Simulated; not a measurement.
# Hg5Lu5, a composed functional: a self-consistent calculation at fixed positions

Program: an electronic-structure code (development build), plane waves with its own PAW datasets. The cell is a slab in vacuum. It was generated, and needn't be a real material.

## Input

Lengths are in Å, energies in eV and positions fractional. Keys for the starting density, mixing and convergence are left out.

```yaml
crystal:
  lattice:
    - [3.526977, 0.0, 0.0]
    - [-0.300384, 5.041274, 0.0]
    - [0.0, 0.0, 27.17204418]
  atoms:
    - { symbol: Hg, position: [0.046802, 0.698026, 0.32238881] }
    - { symbol: Hg, position: [0.05884, 0.242622, 0.40625012] }
    - { symbol: Hg, position: [0.967729, 0.80518, 0.49496385] }
    - { symbol: Hg, position: [0.024915, 0.278699, 0.5898059] }
    - { symbol: Hg, position: [0.15982, 0.83764, 0.66987187] }
    - { symbol: Lu, position: [0.503241, 0.195754, 0.31282152] }
    - { symbol: Lu, position: [0.514058, 0.7232, 0.41166755] }
    - { symbol: Lu, position: [0.53806, 0.237377, 0.49866688] }
    - { symbol: Lu, position: [0.668314, 0.803435, 0.58270729] }
    - { symbol: Lu, position: [0.650378, 0.245433, 0.68717849] }
kpoints:
  mp_grid: { grid: [5, 4, 1], shift: [0.0, 0.5, 0.0] }
magnetization:
  spin_polarized: false
scf:
  occupations: { method: fermi_dirac }
  lower_state_search: "off"
hamiltonian:
  pseudopotentials: { kind: paw }
  xc: { exchange: slater, correlation: none }
efield:
  axis: 3
  dipole_correction: true
  amplitude: 0.263
basis:
  ecutwfc: 420
```

## Result

- Free energy: -137944.1507 eV per cell, -13794.4151 eV per atom (its zero depends on the PAW datasets)
- Energy extrapolated to zero smearing: -137944.0263 eV per cell
- Valence electrons: 225
- k-points at the start of the run: 10
- Spin: not polarised

Electrons near each atom are the smooth valence density's integral over a sphere (radii in Å: Hg 1.40, Lu 1.40). The spheres may overlap, only waves up to 11 Å⁻¹ are summed, and the values aren't ionic charges.

| Atom | Electrons |
|---|---|
| Hg 1 | 18.69 |
| Hg 2 | 18.77 |
| Hg 3 | 18.92 |
| Hg 4 | 18.79 |
| Hg 5 | 18.75 |
| Lu 6 | 22.77 |
| Lu 7 | 22.96 |
| Lu 8 | 22.98 |
| Lu 9 | 23.07 |
| Lu 10 | 22.84 |

Long-wave Fourier components of the smooth valence density, as its integral over the cell times exp(-iG·r), in electrons:

| h k l | d, Å | Re | Im |
|---|---|---|---|
| 0 0 1 | 27.172 | -158 | -2.50 |
| 0 0 2 | 13.586 | 26.2 | 1.74 |
| 0 0 3 | 9.057 | 46.6 | 0.72 |
| 0 0 4 | 6.793 | -21.0 | -1.10 |
| 0 0 5 | 5.434 | -29.6 | -0.94 |
| 0 1 0 | 5.041 | 19.8 | -8.51 |
| 0 1 1 | 4.957 | -9.60 | 9.74 |
| 0 1 -1 | 4.957 | -17.1 | -9.62 |
| 0 1 2 | 4.726 | -1.33 | -0.34 |
| 0 1 -2 | 4.726 | 4.26 | 24.1 |
| 0 0 6 | 4.529 | 25.3 | 1.90 |
| 0 1 3 | 4.405 | 1.53 | 0.48 |
| 0 1 -3 | 4.405 | 3.71 | -13.1 |
| 0 1 4 | 4.048 | 6.70 | -13.9 |

This state isn't known to be the ground state.
